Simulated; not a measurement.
# Rh3Sc, HSE06: a self-consistent calculation at fixed positions

Program: an electronic-structure code (development build), plane waves with its own PAW datasets. The cell is strained, with displaced atoms. It was generated, and needn't be a real material.

## Input

Lengths are in Å, energies in eV and positions fractional. Keys for the starting density, mixing and convergence are left out.

```yaml
crystal:
  lattice:
    - [3.85556, 0.016879, -0.069474]
    - [0.016879, 3.87252, -0.021503]
    - [-0.069474, -0.021503, 3.935788]
  atoms:
    - { symbol: Rh, position: [0.98299, 0.500968, 0.502663], spin: 1.0 }
    - { symbol: Rh, position: [0.494853, 0.012454, 0.496884], spin: -1.0 }
    - { symbol: Rh, position: [0.482953, 0.499457, 0.014796], spin: 1.0 }
    - { symbol: Sc, position: [0.035323, 0.01114, 0.996326] }
kpoints:
  mp_grid: { grid: [5, 5, 5], shift: [0, 0, 0] }
magnetization:
  spin_polarized: true
scf:
  occupations: { method: fermi_dirac, width: 0.0241 }
hamiltonian:
  pseudopotentials: { kind: paw }
  xc: hse06
basis:
  ecutwfc: 420
```

## Result

- Free energy: -21352.7953 eV per cell, -5338.1988 eV per atom (its zero depends on the PAW datasets)
- Energy extrapolated to zero smearing: -21352.7935 eV per cell
- Valence electrons: 62
- k-points at the start of the run: 63
- Spin: collinear
- Total spin moment of the cell: about 0.2 μB

Electrons near each atom are the smooth valence density's integral over a sphere (radii in Å: Rh 1.40, Sc 1.40). The spheres may overlap, only waves up to 11 Å⁻¹ are summed, and the values aren't ionic charges. The spin moments are the program's own, from other spheres that don't overlap.

| Atom | Electrons | Spin moment, μB |
|---|---|---|
| Rh 1 | 16.45 | 0.06 |
| Rh 2 | 16.46 | 0.06 |
| Rh 3 | 16.47 | 0.06 |
| Sc 4 | 9.88 | 0.00 |

Long-wave Fourier components of the smooth valence density, as the integral over the cell of the density times exp(-iG·r), in electrons:

| h k l | d, Å | Re | Im |
|---|---|---|---|
| 0 0 1 | 3.934 | -5.25 | -1.05 |
| 0 1 0 | 3.872 | -5.23 | -1.51 |
| 1 0 0 | 3.854 | -5.34 | -2.14 |
| 1 0 -1 | 2.803 | -4.08 | -4.59 |
| 0 1 -1 | 2.775 | -4.08 | -0.43 |
| 0 1 1 | 2.745 | -4.06 | 0.96 |
| 1 1 0 | 2.743 | -4.36 | -1.14 |
| 1 -1 0 | 2.720 | -4.07 | -2.06 |
| 1 0 1 | 2.705 | -4.14 | -1.66 |
| 1 1 -1 | 2.286 | 28.4 | 0.57 |
| 1 -1 -1 | 2.256 | 28.0 | 2.47 |
| 1 -1 1 | 2.219 | 27.6 | 1.24 |
| 1 1 1 | 2.216 | 27.5 | -0.63 |
| 0 0 2 | 1.967 | 23.3 | -0.99 |

This state isn't known to be the ground state.
